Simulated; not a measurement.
# SFe, PBE0: a self-consistent calculation at fixed positions

Program: an electronic-structure code (development build), plane waves with its own PAW datasets. The cell is a known structure type with other elements put in, at an estimated volume. It was generated, and needn't be a real material.

## Input

Lengths are in Å, energies in eV and positions fractional. Keys for the starting density, mixing and convergence are left out.

```yaml
crystal:
  lattice:
    - [0.0, 2.512838, 2.512838]
    - [2.512838, 0.0, 2.512838]
    - [2.512838, 2.512838, 0.0]
  atoms:
    - { symbol: S, position: [0.5, 0.5, 0.5] }
    - { symbol: Fe, position: [0.0, 0.0, 0.0], spin: 4.0 }
kpoints:
  mp_grid: { grid: [6, 6, 6], shift: [0, 0, 0] }
magnetization:
  spin_polarized: true
scf:
  occupations: { method: fermi_dirac }
hamiltonian:
  pseudopotentials: { kind: paw }
  xc: pbe0
basis:
  ecutwfc: 420
```

## Result

- Free energy: -5383.2800 eV per cell, -2691.6400 eV per atom (its zero depends on the PAW datasets)
- Energy extrapolated to zero smearing: -5383.2800 eV per cell
- Valence electrons: 22
- k-points at the start of the run: 16
- Spin: collinear
- Total spin moment of the cell: about 4.0 μB

Electrons near each atom are the smooth valence density's integral over a sphere (radii in Å: S 1.32, Fe 1.40). The spheres may overlap, only waves up to 11 Å⁻¹ are summed, and the values aren't ionic charges. The spin moments are the program's own, from other spheres that don't overlap.

| Atom | Electrons | Spin moment, μB |
|---|---|---|
| S 1 | 5.56 | 0.19 |
| Fe 2 | 15.16 | 3.62 |

Long-wave Fourier components of the smooth valence density, as the integral over the cell of the density times exp(-iG·r), in electrons:

| h k l | d, Å | Re | Im |
|---|---|---|---|
| 0 0 1 | 2.902 | 8.60 | 0.00 |
| 0 1 0 | 2.902 | 8.48 | 0.00 |
| 1 0 0 | 2.902 | 8.60 | 0.00 |
| 1 1 1 | 2.902 | 8.60 | 0.00 |
| 0 1 1 | 2.513 | 11.9 | 0.00 |
| 1 0 1 | 2.513 | 11.9 | 0.00 |
| 1 1 0 | 2.513 | 11.9 | 0.00 |
| 0 1 -1 | 1.777 | 7.74 | 0.00 |
| 1 0 -1 | 1.777 | 7.99 | 0.00 |
| 1 1 2 | 1.777 | 7.99 | 0.00 |
| 1 2 1 | 1.777 | 7.74 | 0.00 |
| 1 -1 0 | 1.777 | 7.74 | 0.00 |
| 2 1 1 | 1.777 | 7.99 | 0.00 |
| 0 1 2 | 1.515 | 6.30 | 0.00 |

This state isn't known to be the ground state. A hybrid can settle in a wrong state on a partly filled d or f shell, so these values are doubtful.
